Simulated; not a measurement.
# Ir4Zr2, PBEsol with spin-orbit coupling: a self-consistent calculation at fixed positions

Program: an electronic-structure code (development build), plane waves with its own PAW datasets. The cell is a known structure type with other elements put in, then strained and with its atoms displaced. It was generated, and needn't be a real material.

## Input

Lengths are in Å, energies in eV and positions fractional. Keys for the starting density, mixing and convergence are left out.

```yaml
crystal:
  lattice:
    - [-0.000854, 3.650689, 3.64922]
    - [3.647577, -0.001658, 3.650025]
    - [3.644331, 3.648248, 0.001588]
  atoms:
    - { symbol: Ir, position: [0.626977, 0.627252, 0.614446] }
    - { symbol: Ir, position: [0.114791, 0.63142, 0.629286] }
    - { symbol: Ir, position: [0.631132, 0.636247, 0.114874] }
    - { symbol: Ir, position: [0.628862, 0.111149, 0.636113] }
    - { symbol: Zr, position: [0.006134, 0.004487, 0.990721] }
    - { symbol: Zr, position: [0.246443, 0.229867, 0.257345] }
kpoints:
  mp_grid: { grid: [4, 4, 4], shift: [0.0, 0.5, 0.5] }
magnetization:
  noncollinear: true
  spin_orbit: true
scf:
  occupations: { method: fermi_dirac }
hamiltonian:
  pseudopotentials: { kind: paw_fr }
  xc: pbesol
basis:
  ecutwfc: 420
```

## Result

- Free energy: -55584.0547 eV per cell, -9264.0091 eV per atom (its zero depends on the PAW datasets)
- Energy extrapolated to zero smearing: -55583.9681 eV per cell
- Valence electrons: 92
- k-points at the start of the run: 32
- Spin: spinor wavefunctions, with every site's spin moment under 0.01 μB

Electrons near each atom are the smooth valence density's integral over a sphere (radii in Å: Ir 1.40, Zr 1.40). The spheres may overlap, only waves up to 11 Å⁻¹ are summed, and the values aren't ionic charges.

| Atom | Electrons |
|---|---|
| Ir 1 | 16.37 |
| Ir 2 | 16.40 |
| Ir 3 | 16.40 |
| Ir 4 | 16.41 |
| Zr 5 | 10.07 |
| Zr 6 | 10.07 |

Long-wave Fourier components of the smooth valence density, as its integral over the cell times exp(-iG·r), in electrons:

| h k l | d, Å | Re | Im |
|---|---|---|---|
| 0 1 0 | 4.215 | -7.04 | 11.7 |
| 1 0 0 | 4.214 | -8.55 | 10.9 |
| 1 1 1 | 4.213 | -11.7 | -9.22 |
| 0 0 1 | 4.210 | -9.50 | 11.3 |
| 1 0 1 | 3.650 | -1.21 | 0.38 |
| 1 1 0 | 3.649 | -2.55 | -1.53 |
| 0 1 1 | 3.646 | -0.28 | -0.33 |
| 1 -1 0 | 2.581 | 9.63 | -0.22 |
| 2 1 1 | 2.581 | 9.50 | -1.34 |
| 0 1 -1 | 2.580 | 9.61 | -0.56 |
| 1 2 1 | 2.580 | 9.38 | -1.30 |
| 1 0 -1 | 2.578 | 9.55 | -0.32 |
| 1 1 2 | 2.578 | 9.54 | -1.43 |
| 1 -1 1 | 2.202 | 12.2 | -13.2 |

This state isn't known to be the ground state.
